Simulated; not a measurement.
# O7P2Hg2, a composed functional: a self-consistent calculation at fixed positions

Program: an electronic-structure code (development build), plane waves with its own PAW datasets. The cell is a known structure type with other elements put in, at an estimated volume. It was generated, and needn't be a real material.

## Input

Lengths are in Å, energies in eV and positions fractional. Keys for the starting density, mixing and convergence are left out.

```yaml
crystal:
  lattice:
    - [0.0, 4.900216, 0.0]
    - [4.577711, -2.450108, 0.0]
    - [1.634714, 0.0, -6.640352]
  atoms:
    - { symbol: O, position: [0.7886, 0.0526, 0.7638] }
    - { symbol: O, position: [0.736, 0.9474, 0.2362] }
    - { symbol: O, position: [0.6253, 0.5186, 0.6437] }
    - { symbol: O, position: [0.1067, 0.4814, 0.3563] }
    - { symbol: P, position: [0.9208, 0.8262, 0.7056] }
    - { symbol: P, position: [0.0946, 0.1738, 0.2944] }
    - { symbol: Hg, position: [0.2092, 0.4184, 0.8025] }
    - { symbol: Hg, position: [0.7908, 0.5816, 0.1975] }
    - { symbol: O, position: [0.1217, 0.7466, 0.8926] }
    - { symbol: O, position: [0.3751, 0.2534, 0.1074] }
    - { symbol: O, position: [0.2188, 0.0, 0.5] }
kpoints:
  mp_grid: { grid: [4, 4, 3], shift: [0.0, 0.5, 0.5] }
magnetization:
  spin_polarized: false
scf:
  occupations: { method: fermi_dirac }
  lower_state_search: "off"
hamiltonian:
  pseudopotentials: { kind: paw }
  xc: { exchange: b88, correlation: lda }
basis:
  ecutwfc: 420
```

## Result

- Free energy: -33477.5818 eV per cell, -3043.4165 eV per atom (its zero depends on the PAW datasets)
- Energy extrapolated to zero smearing: -33477.5818 eV per cell
- Valence electrons: 92
- k-points at the start of the run: 16
- Spin: not polarised

Electrons near each atom are the smooth valence density's integral over a sphere (radii in Å: O 0.95, P 1.39, Hg 1.40). The spheres may overlap, only waves up to 11 Å⁻¹ are summed, and the values aren't ionic charges.

| Atom | Electrons |
|---|---|
| O 1 | 5.69 |
| O 2 | 5.69 |
| O 3 | 5.70 |
| O 4 | 5.70 |
| P 5 | 6.68 |
| P 6 | 6.68 |
| Hg 7 | 18.71 |
| Hg 8 | 18.71 |
| O 9 | 5.71 |
| O 10 | 5.71 |
| O 11 | 5.73 |

Long-wave Fourier components of the smooth valence density, as its integral over the cell times exp(-iG·r), in electrons:

| h k l | d, Å | Re | Im |
|---|---|---|---|
| 0 0 1 | 6.640 | 6.60 | 0.00 |
| 0 1 0 | 4.445 | -20.3 | 0.00 |
| 1 0 0 | 4.292 | 14.6 | -1.82 |
| 1 -1 0 | 4.292 | 14.6 | -1.82 |
| 0 1 1 | 4.185 | -1.48 | 0.00 |
| 1 0 1 | 3.810 | 19.6 | 0.33 |
| 1 -1 -1 | 3.810 | 19.6 | 0.33 |
| 1 0 -1 | 3.428 | -17.9 | -0.37 |
| 1 -1 1 | 3.428 | -17.9 | -0.37 |
| 0 1 -1 | 3.343 | -11.9 | 0.00 |
| 0 0 2 | 3.320 | -29.1 | 0.00 |
| 0 1 2 | 3.030 | 15.9 | 0.00 |
| 1 0 2 | 2.786 | 13.7 | -1.39 |
| 1 -1 -2 | 2.786 | 13.7 | -1.39 |

This state isn't known to be the ground state.
